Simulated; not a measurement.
# TaO8P2Cs, a composed functional: a self-consistent calculation at fixed positions

Program: an electronic-structure code (development build), plane waves with its own PAW datasets. The cell is a known structure type with other elements put in, at an estimated volume. It was generated, and needn't be a real material.

## Input

Lengths are in Å, energies in eV and positions fractional. Keys for the starting density, mixing and convergence are left out.

```yaml
crystal:
  lattice:
    - [4.394533, 2.646638, 0.0]
    - [4.394533, -2.646638, 0.0]
    - [0.500989, 0.0, -8.932915]
  atoms:
    - { symbol: Ta, position: [0.0, 0.0, 0.5] }
    - { symbol: O, position: [0.7888, 0.7888, 0.5811] }
    - { symbol: O, position: [0.2112, 0.2112, 0.4189] }
    - { symbol: O, position: [0.6787, 0.6787, 0.851] }
    - { symbol: O, position: [0.3213, 0.3213, 0.149] }
    - { symbol: O, position: [0.3119, 0.7859, 0.6478] }
    - { symbol: O, position: [0.2141, 0.6881, 0.3522] }
    - { symbol: O, position: [0.6881, 0.2141, 0.3522] }
    - { symbol: O, position: [0.7859, 0.3119, 0.6478] }
    - { symbol: P, position: [0.6436, 0.6436, 0.6925] }
    - { symbol: P, position: [0.3564, 0.3564, 0.3075] }
    - { symbol: Cs, position: [0.0, 0.0, 0.0] }
kpoints:
  mp_grid: { grid: [4, 4, 2], shift: [0.0, 0.0, 0.5] }
magnetization:
  spin_polarized: false
scf:
  occupations: { method: cold, width: 0.0276 }
  lower_state_search: "off"
hamiltonian:
  pseudopotentials: { kind: paw }
  xc: { exchange: b88, correlation: lda }
basis:
  ecutwfc: 420
```

## Result

- Free energy: -21981.6858 eV per cell, -1831.8072 eV per atom (its zero depends on the PAW datasets)
- Energy extrapolated to zero smearing: -21981.6858 eV per cell
- Valence electrons: 80
- k-points at the start of the run: 10
- Spin: not polarised

Electrons near each atom are the smooth valence density's integral over a sphere (radii in Å: Ta 1.40, O 0.95, P 1.39, Cs 1.40). The spheres may overlap, only waves up to 11 Å⁻¹ are summed, and the values aren't ionic charges.

| Atom | Electrons |
|---|---|
| Ta 1 | 11.74 |
| O 2 | 5.97 |
| O 3 | 5.97 |
| O 4 | 5.93 |
| O 5 | 5.93 |
| O 6 | 5.96 |
| O 7 | 5.96 |
| O 8 | 5.96 |
| O 9 | 5.96 |
| P 10 | 9.59 |
| P 11 | 9.59 |
| Cs 12 | 6.70 |

Long-wave Fourier components of the smooth valence density, as its integral over the cell times exp(-iG·r), in electrons:

| h k l | d, Å | Re | Im |
|---|---|---|---|
| 0 0 1 | 8.933 | -24.1 | 0.00 |
| 0 1 0 | 4.532 | 7.05 | 0.00 |
| 1 0 0 | 4.532 | 7.05 | 0.00 |
| 0 0 2 | 4.466 | 6.38 | 0.00 |
| 1 1 0 | 4.388 | 13.9 | 0.00 |
| 0 1 1 | 4.090 | -23.1 | 0.00 |
| 1 0 1 | 4.090 | -23.1 | 0.00 |
| 1 1 1 | 4.029 | 9.09 | 0.00 |
| 0 1 -1 | 3.996 | 10.1 | 0.00 |
| 1 0 -1 | 3.996 | 10.1 | 0.00 |
| 1 1 -1 | 3.854 | -26.9 | 0.00 |
| 0 1 2 | 3.228 | 16.5 | 0.00 |
| 1 0 2 | 3.228 | 16.5 | 0.00 |
| 1 1 2 | 3.221 | 2.24 | 0.00 |

This state isn't known to be the ground state.
